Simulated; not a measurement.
# Si2Pd2La, a composed functional: a self-consistent calculation at fixed positions

Program: an electronic-structure code (development build), plane waves with its own PAW datasets. The cell is a known structure type with other elements put in, at an estimated volume. It was generated, and needn't be a real material.

## Input

Lengths are in Å, energies in eV and positions fractional. Keys for the starting density, mixing and convergence are left out.

```yaml
crystal:
  lattice:
    - [0.0, 4.321067, 0.0]
    - [4.321067, 0.0, 0.0]
    - [2.160534, 2.160534, -4.953035]
  atoms:
    - { symbol: Si, position: [0.375, 0.375, 0.25] }
    - { symbol: Si, position: [0.625, 0.625, 0.75] }
    - { symbol: Pd, position: [0.75, 0.25, 0.5] }
    - { symbol: Pd, position: [0.25, 0.75, 0.5] }
    - { symbol: La, position: [0.0, 0.0, 0.0] }
kpoints:
  mp_grid: { grid: [5, 5, 4], shift: [0.0, 0.0, 0.0] }
magnetization:
  spin_polarized: false
scf:
  occupations: { method: fermi_dirac, width: 0.0703 }
  lower_state_search: "off"
hamiltonian:
  pseudopotentials: { kind: paw }
  xc: { exchange: r2scan, correlation: pbe }
basis:
  ecutwfc: 500
```

## Result

- Free energy: -21517.3917 eV per cell, -4303.4783 eV per atom (its zero depends on the PAW datasets)
- Energy extrapolated to zero smearing: -21517.3749 eV per cell
- Valence electrons: 55
- k-points at the start of the run: 33
- Spin: not polarised

Electrons near each atom are the smooth valence density's integral over a sphere (radii in Å: Si 1.40, Pd 1.40, La 1.40). The spheres may overlap, only waves up to 11 Å⁻¹ are summed, and the values aren't ionic charges.

| Atom | Electrons |
|---|---|
| Si 1 | 3.57 |
| Si 2 | 3.57 |
| Pd 3 | 17.51 |
| Pd 4 | 17.51 |
| La 5 | 8.16 |

Long-wave Fourier components of the smooth valence density, as its integral over the cell times exp(-iG·r), in electrons:

| h k l | d, Å | Re | Im |
|---|---|---|---|
| 0 0 1 | 4.953 | -23.1 | 0.00 |
| 0 1 0 | 3.961 | 3.08 | 0.00 |
| 1 0 0 | 3.961 | 3.08 | 0.00 |
| 0 1 1 | 3.961 | 3.07 | 0.00 |
| 1 0 1 | 3.961 | 3.07 | 0.00 |
| 1 1 1 | 3.055 | -17.4 | 0.00 |
| 1 -1 0 | 3.055 | -17.4 | 0.00 |
| 0 1 2 | 2.624 | 3.94 | 0.00 |
| 0 1 -1 | 2.624 | 3.94 | 0.00 |
| 1 0 -1 | 2.624 | 3.94 | 0.00 |
| 1 0 2 | 2.624 | 3.94 | 0.00 |
| 1 1 0 | 2.600 | 23.5 | 0.00 |
| 1 1 2 | 2.600 | 23.5 | 0.00 |
| 1 -1 -1 | 2.600 | 23.5 | 0.00 |

This state isn't known to be the ground state.
